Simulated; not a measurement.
# N2CrLi, r2SCAN: a self-consistent calculation at fixed positions

Program: an electronic-structure code (development build), plane waves with its own PAW datasets. The cell is a known structure type with other elements put in, at an estimated volume. It was generated, and needn't be a real material.

## Input

Lengths are in Å, energies in eV and positions fractional. Keys for the starting density, mixing and convergence are left out.

```yaml
crystal:
  lattice:
    - [2.79750036, 0.0, 0.0]
    - [-1.39875068, 2.42270655, 0.0]
    - [-1.39875068, 0.80756852, 4.6335133]
  atoms:
    - { symbol: "N", position: [0.2417, 0.7583, 0.7251] }
    - { symbol: "N", position: [0.7583, 0.2417, 0.2749] }
    - { symbol: Cr, position: [0.5, 0.5, 0.5] }
    - { symbol: Li, position: [0.0, 0.0, 0.0] }
kpoints:
  mp_grid: { grid: [7, 7, 4], shift: [0.0, 0.0, 0.5] }
magnetization:
  spin_polarized: false
scf:
  occupations: { method: fermi_dirac }
  lower_state_search: "off"
hamiltonian:
  pseudopotentials: { kind: paw }
  xc: r2scan
basis:
  ecutwfc: 500
```

## Result

- Free energy: -4359.0247 eV per cell, -1089.7562 eV per atom (its zero depends on the PAW datasets)
- Energy extrapolated to zero smearing: -4358.9670 eV per cell
- Valence electrons: 27
- k-points at the start of the run: 56
- Spin: not polarised

Electrons near each atom are the smooth valence density's integral over a sphere (radii in Å: N 1.02, Cr 1.40, Li 1.40). The spheres may overlap, only waves up to 11 Å⁻¹ are summed, and the values aren't ionic charges.

| Atom | Electrons |
|---|---|
| N 1 | 5.02 |
| N 2 | 5.02 |
| Cr 3 | 15.03 |
| Li 4 | 3.93 |

Long-wave Fourier components of the smooth valence density, as its integral over the cell times exp(-iG·r), in electrons:

| h k l | d, Å | Re | Im |
|---|---|---|---|
| 0 0 1 | 4.633 | -10.4 | 0.00 |
| 0 1 0 | 2.387 | -5.85 | 0.00 |
| 1 -1 -1 | 2.387 | -5.85 | 0.00 |
| 1 0 0 | 2.387 | -5.85 | 0.00 |
| 0 0 2 | 2.317 | 4.20 | 0.00 |
| 0 1 1 | 2.288 | 3.98 | 0.00 |
| 1 -1 0 | 2.288 | 3.98 | 0.00 |
| 1 0 -1 | 2.288 | 3.98 | 0.00 |
| 0 1 -1 | 1.987 | 12.0 | 0.00 |
| 1 0 1 | 1.987 | 12.0 | 0.00 |
| 1 -1 -2 | 1.987 | 12.0 | 0.00 |
| 0 1 2 | 1.827 | -3.54 | 0.00 |
| 1 -1 1 | 1.827 | -3.54 | 0.00 |
| 1 0 -2 | 1.827 | -3.54 | 0.00 |

This state isn't known to be the ground state.
